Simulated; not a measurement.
# Mo4Gd4Y2C2I2, PBE: a self-consistent calculation at fixed positions

Program: an electronic-structure code (development build), plane waves with its own PAW datasets. The cell is a stack of two films. It was generated, and needn't be a real material.

## Input

Lengths are in Å, energies in eV and positions fractional. Keys for the starting density, mixing and convergence are left out.

```yaml
crystal:
  lattice:
    - [3.980287, 0.06499, 0.042971]
    - [1.828905, -3.290584, 0.040158]
    - [0.275432, -0.149513, 24.664947]
  atoms:
    - { symbol: Mo, position: [0.142779, 0.423182, 0.093796] }
    - { symbol: Mo, position: [0.119242, 0.444434, 0.219939] }
    - { symbol: Mo, position: [0.121023, 0.438373, 0.348043] }
    - { symbol: Mo, position: [0.125016, 0.449349, 0.474221] }
    - { symbol: Gd, position: [0.463815, 0.775295, 0.031806] }
    - { symbol: Gd, position: [0.45781, 0.783486, 0.158803] }
    - { symbol: Gd, position: [0.465143, 0.784326, 0.284006] }
    - { symbol: Gd, position: [0.456961, 0.772485, 0.411857] }
    - { symbol: "Y", position: [0.647118, 0.699222, 0.685065] }
    - { symbol: "Y", position: [0.110808, 0.970515, 0.816171] }
    - { symbol: C, position: [0.219632, 0.411706, 0.735632] }
    - { symbol: C, position: [0.532329, 0.260284, 0.764876] }
    - { symbol: I, position: [0.763051, 0.636893, 0.9073] }
    - { symbol: I, position: [0.986512, 0.031675, 0.591321] }
kpoints:
  mp_grid: { grid: [5, 5, 1], shift: [0.5, 0.5, 0.0] }
magnetization:
  spin_polarized: false
scf:
  occupations: { method: fermi_dirac }
  lower_state_search: "off"
hamiltonian:
  pseudopotentials: { kind: paw }
  xc: pbe
basis:
  ecutwfc: 420
```

## Result

- Free energy: -80344.9388 eV per cell, -5738.9242 eV per atom (its zero depends on the PAW datasets)
- Energy extrapolated to zero smearing: -80343.6583 eV per cell
- Valence electrons: 192
- k-points at the start of the run: 13
- Spin: not polarised

Electrons near each atom are the smooth valence density's integral over a sphere (radii in Å: Mo 1.40, Gd 1.40, Y 1.40, C 1.06, I 1.40). The spheres may overlap, only waves up to 11 Å⁻¹ are summed, and the values aren't ionic charges.

| Atom | Electrons |
|---|---|
| Mo 1 | 12.88 |
| Mo 2 | 12.86 |
| Mo 3 | 12.80 |
| Mo 4 | 12.46 |
| Gd 5 | 16.13 |
| Gd 6 | 16.43 |
| Gd 7 | 16.39 |
| Gd 8 | 16.39 |
| Y 9 | 8.85 |
| Y 10 | 8.87 |
| C 11 | 4.16 |
| C 12 | 4.16 |
| I 13 | 15.17 |
| I 14 | 15.12 |

Long-wave Fourier components of the smooth valence density, as its integral over the cell times exp(-iG·r), in electrons:

| h k l | d, Å | Re | Im |
|---|---|---|---|
| 0 0 1 | 24.659 | 0.62 | -34.0 |
| 0 0 2 | 12.329 | -6.89 | -0.04 |
| 0 0 3 | 8.220 | -0.30 | -9.02 |
| 0 0 4 | 6.165 | -12.9 | 0.30 |
| 0 0 5 | 4.932 | 2.02 | -10.8 |
| 0 0 6 | 4.110 | -17.1 | -1.22 |
| 0 0 7 | 3.523 | 6.93 | -23.2 |
| 1 0 0 | 3.510 | -10.0 | -25.9 |
| 1 0 1 | 3.482 | -43.9 | 26.2 |
| 1 0 -1 | 3.469 | 13.8 | -11.8 |
| 1 0 2 | 3.388 | 1.04 | 1.46 |
| 1 0 -2 | 3.364 | 10.1 | 8.37 |
| 0 1 0 | 3.320 | -18.2 | 40.9 |
| 1 1 0 | 3.315 | -25.5 | -42.7 |

This state isn't known to be the ground state.
